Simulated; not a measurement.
# O8La4AuLi, a composed functional: a self-consistent calculation at fixed positions

Program: an electronic-structure code (development build), plane waves with its own PAW datasets. The cell is disordered. It was generated, and needn't be a real material. It carries a charge of -1 e.

## Input

Lengths are in Å, energies in eV and positions fractional. Keys for the starting density, mixing and convergence are left out.

```yaml
crystal:
  lattice:
    - [5.6537, 2.043945, -0.871904]
    - [-0.867369, 5.804087, 0.589378]
    - [0.468279, -0.380655, 6.22954]
  atoms:
    - { symbol: O, position: [0.621299, 0.674457, 0.193107] }
    - { symbol: O, position: [0.730623, 0.776253, 0.422467] }
    - { symbol: O, position: [0.611955, 0.549141, 0.946443] }
    - { symbol: O, position: [0.8352, 0.958, 0.671878] }
    - { symbol: La, position: [0.24714, 0.558563, 0.244898] }
    - { symbol: La, position: [0.86967, 0.080091, 0.200062] }
    - { symbol: La, position: [0.356807, 0.0327, 0.975505] }
    - { symbol: La, position: [0.942735, 0.431416, 0.71221] }
    - { symbol: Au, position: [0.48158, 0.705283, 0.639392] }
    - { symbol: O, position: [0.851717, 0.622736, 0.060462] }
    - { symbol: O, position: [0.725893, 0.81536, 0.862523] }
    - { symbol: O, position: [0.854334, 0.495365, 0.307268] }
    - { symbol: O, position: [0.64332, 0.387811, 0.409771] }
    - { symbol: Li, position: [0.258451, 0.089493, 0.507995] }
kpoints:
  mp_grid: { grid: [3, 3, 3], shift: [0.0, 0.0, 0.0] }
magnetization:
  spin_polarized: false
scf:
  occupations: { method: fermi_dirac }
  lower_state_search: "off"
hamiltonian:
  pseudopotentials: { kind: paw }
  xc: { exchange: { rpbe: 0.88, slater: 0.12 }, correlation: lyp }
total_charge: -1
basis:
  ecutwfc: 420
```

## Result

- Free energy: -42706.8829 eV per cell, -3050.4916 eV per atom (its zero depends on the PAW datasets)
- Energy extrapolated to zero smearing: -42706.7197 eV per cell
- Valence electrons: 115
- k-points at the start of the run: 14
- Spin: not polarised

Electrons near each atom are the smooth valence density's integral over a sphere (radii in Å: O 0.95, La 1.40, Au 1.40, Li 1.40). The spheres may overlap, only waves up to 11 Å⁻¹ are summed, and the values aren't ionic charges.

| Atom | Electrons |
|---|---|
| O 1 | 5.66 |
| O 2 | 5.58 |
| O 3 | 5.63 |
| O 4 | 5.45 |
| La 5 | 8.40 |
| La 6 | 8.35 |
| La 7 | 8.44 |
| La 8 | 8.32 |
| Au 9 | 18.13 |
| O 10 | 5.70 |
| O 11 | 5.64 |
| O 12 | 5.68 |
| O 13 | 5.60 |
| Li 14 | 2.93 |

Long-wave Fourier components of the smooth valence density, as the integral over the cell of the density times exp(-iG·r), in electrons:

| h k l | d, Å | Re | Im |
|---|---|---|---|
| 0 0 1 | 6.224 | -2.62 | -1.03 |
| 1 0 0 | 5.945 | -12.1 | 26.0 |
| 0 1 0 | 5.796 | -15.2 | 27.1 |
| 1 1 0 | 4.593 | -7.07 | -25.6 |
| 1 0 -1 | 4.533 | 1.65 | 7.63 |
| 0 1 1 | 4.343 | -3.70 | 5.00 |
| 0 1 -1 | 4.147 | 12.0 | -9.50 |
| 1 0 1 | 4.098 | 6.24 | -9.20 |
| 1 -1 0 | 3.815 | 13.3 | 11.6 |
| 1 1 -1 | 3.770 | -17.4 | 5.57 |
| 1 1 1 | 3.625 | -0.74 | -0.80 |
| 1 -1 -1 | 3.400 | 11.4 | -11.7 |
| 1 -1 1 | 3.123 | -8.63 | -8.28 |
| 0 0 2 | 3.112 | -6.56 | -7.46 |

This state isn't known to be the ground state.
